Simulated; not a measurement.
# GaInHf4, r2SCAN: a self-consistent calculation at fixed positions

Program: an electronic-structure code (development build), plane waves with its own PAW datasets. The cell is a crystal's, with a point defect. It was generated, and needn't be a real material.

## Input

Lengths are in Å, energies in eV and positions fractional. Keys for the starting density, mixing and convergence are left out.

```yaml
crystal:
  lattice:
    - [0.008152, -0.056733, 5.530084]
    - [3.501967, -3.508229, 2.806039]
    - [3.488716, 3.50313, -2.795738]
  atoms:
    - { symbol: Ga, position: [0.266235, 0.026394, 0.005562] }
    - { symbol: In, position: [0.699395, 0.060403, 0.023315] }
    - { symbol: Hf, position: [0.69029, 0.495551, 0.818592] }
    - { symbol: Hf, position: [0.16508, 0.170504, 0.472757] }
    - { symbol: Hf, position: [0.314703, 0.513118, 0.210399] }
    - { symbol: Hf, position: [0.794206, 0.817205, 0.452325] }
kpoints:
  mp_grid: { grid: [4, 4, 4], shift: [0.0, 0.0, 0.0] }
magnetization:
  spin_polarized: false
scf:
  occupations: { method: tetrahedron }
  lower_state_search: "off"
hamiltonian:
  pseudopotentials: { kind: paw }
  xc: r2scan
basis:
  ecutwfc: 500
```

## Result

- Free energy: -72334.4168 eV per cell, -12055.7361 eV per atom (its zero depends on the PAW datasets)
- Valence electrons: 130
- k-points at the start of the run: 36
- Spin: not polarised

Electrons near each atom are the smooth valence density's integral over a sphere (radii in Å: Ga 1.40, In 1.40, Hf 1.40). The spheres may overlap, only waves up to 11 Å⁻¹ are summed, and the values aren't ionic charges.

| Atom | Electrons |
|---|---|
| Ga 1 | 12.43 |
| In 2 | 11.96 |
| Hf 3 | 23.77 |
| Hf 4 | 23.81 |
| Hf 5 | 23.84 |
| Hf 6 | 23.82 |

Long-wave Fourier components of the smooth valence density, as its integral over the cell times exp(-iG·r), in electrons:

| h k l | d, Å | Re | Im |
|---|---|---|---|
| 0 1 0 | 4.934 | -3.67 | -3.79 |
| 0 0 1 | 4.926 | -6.64 | -13.5 |
| 1 1 -1 | 4.372 | -8.00 | -3.88 |
| 1 1 0 | 4.343 | -11.0 | -5.91 |
| 1 0 -1 | 4.330 | 7.20 | 2.45 |
| 1 0 0 | 4.285 | -3.72 | 0.94 |
| 0 1 1 | 3.495 | -7.59 | -9.03 |
| 0 1 -1 | 3.477 | -15.1 | -0.52 |
| 2 1 -1 | 2.765 | 47.0 | 2.95 |
| 1 2 -1 | 2.737 | 52.2 | -1.88 |
| 1 2 0 | 2.734 | -46.9 | -6.94 |
| 1 1 -2 | 2.732 | -49.0 | -0.55 |
| 1 0 -2 | 2.726 | 39.2 | -3.82 |
| 1 1 1 | 2.710 | 51.1 | 3.03 |

This state isn't known to be the ground state.
